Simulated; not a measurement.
# BTlC2, r2SCAN: a self-consistent calculation at fixed positions

Program: an electronic-structure code (development build), plane waves with its own PAW datasets. The cell is a known structure type with other elements put in, at an estimated volume. It was generated, and needn't be a real material.

## Input

Lengths are in Å, energies in eV and positions fractional. Keys for the starting density, mixing and convergence are left out.

```yaml
crystal:
  lattice:
    - [-3.530327, 0.0, 0.0]
    - [0.0, -2.243208, 3.007279]
    - [0.0, 2.243208, 3.007279]
  atoms:
    - { symbol: B, position: [0.5, 0.612, 0.612] }
    - { symbol: Tl, position: [0.0, 0.0, 0.0] }
    - { symbol: C, position: [0.5, 0.149, 0.455] }
    - { symbol: C, position: [0.5, 0.455, 0.149] }
kpoints:
  mp_grid: { grid: [5, 5, 5], shift: [0.5, 0.0, 0.0] }
magnetization:
  spin_polarized: false
scf:
  occupations: { method: fermi_dirac }
  lower_state_search: "off"
hamiltonian:
  pseudopotentials: { kind: paw }
  xc: r2scan
basis:
  ecutwfc: 500
```

## Result

- Free energy: -12111.4481 eV per cell, -3027.8620 eV per atom (its zero depends on the PAW datasets)
- Energy extrapolated to zero smearing: -12111.4333 eV per cell
- Valence electrons: 24
- k-points at the start of the run: 27
- Spin: not polarised

Electrons near each atom are the smooth valence density's integral over a sphere (radii in Å: B 1.15, Tl 1.40, C 1.06). The spheres may overlap, only waves up to 11 Å⁻¹ are summed, and the values aren't ionic charges.

| Atom | Electrons |
|---|---|
| B 1 | 2.51 |
| Tl 2 | 11.37 |
| C 3 | 4.07 |
| C 4 | 4.07 |

Long-wave Fourier components of the smooth valence density, as its integral over the cell times exp(-iG·r), in electrons:

| h k l | d, Å | Re | Im |
|---|---|---|---|
| 0 0 1 | 3.596 | 5.99 | -1.87 |
| 0 1 0 | 3.596 | 5.99 | -1.87 |
| 1 0 0 | 3.530 | 1.14 | 0.00 |
| 0 1 1 | 3.007 | 3.50 | 1.65 |
| 1 0 1 | 2.519 | 6.94 | 1.42 |
| 1 0 -1 | 2.519 | 6.94 | -1.42 |
| 1 1 0 | 2.519 | 6.94 | 1.42 |
| 1 -1 0 | 2.519 | 6.94 | -1.42 |
| 1 1 1 | 2.289 | 7.29 | -1.27 |
| 1 -1 -1 | 2.289 | 7.29 | 1.27 |
| 0 1 -1 | 2.243 | 4.16 | 0.00 |
| 1 1 -1 | 1.893 | 3.91 | 0.00 |
| 1 -1 1 | 1.893 | 3.91 | 0.00 |
| 0 1 2 | 1.830 | 4.25 | 0.77 |

This state isn't known to be the ground state.
